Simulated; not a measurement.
# Si2Er2, PBE: a self-consistent calculation at fixed positions

Program: an electronic-structure code (development build), plane waves with its own PAW datasets. The cell matches entry 1528129 of the Crystallography Open Database, at 0.964 times its volume per atom.

## Input

Lengths are in Å, energies in eV and positions fractional. Keys for the starting density, mixing and convergence are left out.

```yaml
crystal:
  lattice:
    - [2.07233152, 5.11438575, 0.0]
    - [2.07233152, -5.11438575, 0.0]
    - [0.0, 0.0, -3.73365473]
  atoms:
    - { symbol: Si, position: [0.413, 0.587, 0.75] }
    - { symbol: Si, position: [0.587, 0.413, 0.25] }
    - { symbol: Er, position: [0.142, 0.858, 0.75] }
    - { symbol: Er, position: [0.858, 0.142, 0.25] }
kpoints:
  mp_grid: { grid: [5, 5, 5], shift: [0.5, 0.5, 0.5] }
magnetization:
  spin_polarized: true
scf:
  occupations: { method: fermi_dirac }
hamiltonian:
  pseudopotentials: { kind: paw }
  xc: pbe
basis:
  ecutwfc: 420
```

## Result

- Free energy: -25448.7164 eV per cell, -6362.1791 eV per atom (its zero depends on the PAW datasets)
- Energy extrapolated to zero smearing: -25448.6046 eV per cell
- Valence electrons: 52
- k-points at the start of the run: 63 (the crystal's symmetry wasn't imposed)
- Spin: collinear
- Total spin moment of the cell: about 5.3 μB

Electrons near each atom are the smooth valence density's integral over a sphere (radii in Å: Si 1.40, Er 1.40). The spheres may overlap, only waves up to 11 Å⁻¹ are summed, and the values aren't ionic charges. The spin moments are the program's own, from other spheres that don't overlap.

| Atom | Electrons | Spin moment, μB |
|---|---|---|
| Si 1 | 3.51 | -0.01 |
| Si 2 | 3.51 | -0.01 |
| Er 3 | 20.06 | 2.65 |
| Er 4 | 20.06 | 2.65 |

Long-wave Fourier components of the smooth valence density, as its integral over the cell times exp(-iG·r), in electrons:

| h k l | d, Å | Re | Im |
|---|---|---|---|
| 1 -1 0 | 5.114 | -5.46 | 0.00 |
| 0 1 0 | 3.841 | 17.7 | 0.00 |
| 1 0 0 | 3.841 | 17.7 | 0.00 |
| 1 -1 1 | 3.016 | 26.3 | 0.00 |
| 1 -1 -1 | 3.016 | -26.3 | 0.00 |
| 0 1 1 | 2.677 | -21.5 | 0.00 |
| 0 1 -1 | 2.677 | 21.5 | 0.00 |
| 1 0 1 | 2.677 | 21.5 | 0.00 |
| 1 0 -1 | 2.677 | -21.5 | 0.00 |
| 1 -2 0 | 2.633 | -23.4 | 0.00 |
| 2 -1 0 | 2.633 | -23.4 | 0.00 |
| 2 -2 0 | 2.557 | -24.3 | 0.00 |
| 1 -2 1 | 2.152 | 10.1 | 0.00 |
| 1 -2 -1 | 2.152 | -10.1 | 0.00 |

This state isn't known to be the ground state. An open f shell has many self-consistent states, and a run often ends in a higher one.
